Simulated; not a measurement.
# PbCsBr3, PBEsol: a self-consistent calculation at fixed positions

Program: an electronic-structure code (development build), plane waves with its own PAW datasets. The cell matches entry 1533063 of the Crystallography Open Database, at 0.891 times its volume per atom.

## Input

Lengths are in Å, energies in eV and positions fractional. Keys for the starting density, mixing and convergence are left out.

```yaml
crystal:
  lattice:
    - [5.649356, 0.0, 0.0]
    - [0.0, 5.649356, 0.0]
    - [0.0, 0.0, 5.649356]
  atoms:
    - { symbol: Pb, position: [0.5, 0.5, 0.5] }
    - { symbol: Cs, position: [0.0, 0.0, 0.0] }
    - { symbol: Br, position: [0.0, 0.5, 0.5] }
    - { symbol: Br, position: [0.5, 0.0, 0.5] }
    - { symbol: Br, position: [0.5, 0.5, 0.0] }
kpoints:
  mp_grid: { grid: [3, 3, 3], shift: [0.0, 0.0, 0.0] }
magnetization:
  spin_polarized: false
scf:
  occupations: { method: fermi_dirac }
  lower_state_search: "off"
hamiltonian:
  pseudopotentials: { kind: paw }
  xc: pbesol
basis:
  ecutwfc: 420
```

## Result

- Free energy: -25556.4602 eV per cell, -5111.2920 eV per atom (its zero depends on the PAW datasets)
- Energy extrapolated to zero smearing: -25556.4602 eV per cell
- Valence electrons: 44
- k-points at the start of the run: 4
- Spin: not polarised

Electrons near each atom are the smooth valence density's integral over a sphere (radii in Å: Pb 1.40, Cs 1.40, Br 1.40). The spheres may overlap, only waves up to 11 Å⁻¹ are summed, and the values aren't ionic charges.

| Atom | Electrons |
|---|---|
| Pb 1 | 11.99 |
| Cs 2 | 6.66 |
| Br 3 | 6.10 |
| Br 4 | 6.10 |
| Br 5 | 6.10 |

Long-wave Fourier components of the smooth valence density, as its integral over the cell times exp(-iG·r), in electrons:

| h k l | d, Å | Re | Im |
|---|---|---|---|
| 0 0 1 | 5.649 | -10.5 | 0.00 |
| 0 1 0 | 5.649 | -10.5 | 0.00 |
| 1 0 0 | 5.649 | -10.5 | 0.00 |
| 0 1 1 | 3.995 | 9.75 | 0.00 |
| 0 1 -1 | 3.995 | 9.75 | 0.00 |
| 1 0 1 | 3.995 | 9.75 | 0.00 |
| 1 0 -1 | 3.995 | 9.75 | 0.00 |
| 1 1 0 | 3.995 | 9.75 | 0.00 |
| 1 -1 0 | 3.995 | 9.75 | 0.00 |
| 1 1 1 | 3.262 | 5.36 | 0.00 |
| 1 1 -1 | 3.262 | 5.36 | 0.00 |
| 1 -1 1 | 3.262 | 5.36 | 0.00 |
| 1 -1 -1 | 3.262 | 5.36 | 0.00 |
| 0 0 2 | 2.825 | 17.2 | 0.00 |

This state isn't known to be the ground state.
